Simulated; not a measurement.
# Cd4P5SbBr2, PBEsol: a self-consistent calculation at fixed positions

Program: an electronic-structure code (development build), plane waves with its own PAW datasets. The cell is a crystal's, with a point defect. It was generated, and needn't be a real material.

## Input

Lengths are in Å, energies in eV and positions fractional. Keys for the starting density, mixing and convergence are left out.

```yaml
crystal:
  lattice:
    - [4.08363, 4.537741, -0.102281]
    - [4.300605, -4.730579, 0.00295]
    - [1.489501, 0.053669, -7.276694]
  atoms:
    - { symbol: Cd, position: [0.144591, 0.851627, 0.003934] }
    - { symbol: Cd, position: [0.865103, 0.144275, 0.506003] }
    - { symbol: Cd, position: [0.661679, 0.355264, 0.922571] }
    - { symbol: Cd, position: [0.351986, 0.661669, 0.423033] }
    - { symbol: P, position: [0.171624, 0.097784, 0.671729] }
    - { symbol: Sb, position: [0.085897, 0.164151, 0.197066] }
    - { symbol: P, position: [0.031493, 0.463798, 0.990643] }
    - { symbol: P, position: [0.474287, 0.051487, 0.489301] }
    - { symbol: P, position: [0.410618, 0.322063, 0.209958] }
    - { symbol: P, position: [0.335807, 0.408929, 0.705975] }
    - { symbol: Br, position: [0.628583, 0.886553, 0.918942] }
    - { symbol: Br, position: [0.876279, 0.60989, 0.42772] }
kpoints:
  mp_grid: { grid: [3, 3, 3], shift: [0.5, 0.0, 0.0] }
magnetization:
  spin_polarized: false
scf:
  occupations: { method: fermi_dirac }
  lower_state_search: "off"
hamiltonian:
  pseudopotentials: { kind: paw }
  xc: pbesol
total_charge: 1
basis:
  ecutwfc: 420
```

## Result

- Free energy: -48325.1967 eV per cell, -4027.0997 eV per atom (its zero depends on the PAW datasets)
- Energy extrapolated to zero smearing: -48325.1444 eV per cell
- Valence electrons: 133
- k-points at the start of the run: 14
- Spin: not polarised

Electrons near each atom are the smooth valence density's integral over a sphere (radii in Å: Cd 1.40, P 1.39, Sb 1.40, Br 1.40). The spheres may overlap, only waves up to 11 Å⁻¹ are summed, and the values aren't ionic charges.

| Atom | Electrons |
|---|---|
| Cd 1 | 18.72 |
| Cd 2 | 18.96 |
| Cd 3 | 18.78 |
| Cd 4 | 18.65 |
| P 5 | 4.72 |
| Sb 6 | 13.62 |
| P 7 | 4.49 |
| P 8 | 4.48 |
| P 9 | 4.70 |
| P 10 | 4.40 |
| Br 11 | 5.97 |
| Br 12 | 5.98 |

Long-wave Fourier components of the smooth valence density, as its integral over the cell times exp(-iG·r), in electrons:

| h k l | d, Å | Re | Im |
|---|---|---|---|
| 0 0 1 | 7.257 | 2.18 | -8.49 |
| 0 1 0 | 6.292 | 5.88 | -12.3 |
| 1 0 0 | 5.985 | 10.3 | -8.40 |
| 0 1 1 | 5.143 | 4.19 | -2.07 |
| 1 0 1 | 5.062 | -13.3 | -11.1 |
| 1 -1 0 | 4.629 | -6.99 | 3.80 |
| 0 1 -1 | 4.441 | -4.30 | 2.03 |
| 1 0 -1 | 4.272 | 18.3 | 7.10 |
| 1 1 0 | 4.093 | 47.8 | -11.3 |
| 1 -1 1 | 3.946 | 12.8 | -51.3 |
| 1 1 1 | 3.942 | -7.67 | -1.18 |
| 1 -1 -1 | 3.861 | -10.9 | -38.0 |
| 0 0 2 | 3.628 | 42.5 | 19.0 |
| 1 0 2 | 3.369 | -5.57 | -9.81 |

This state isn't known to be the ground state.
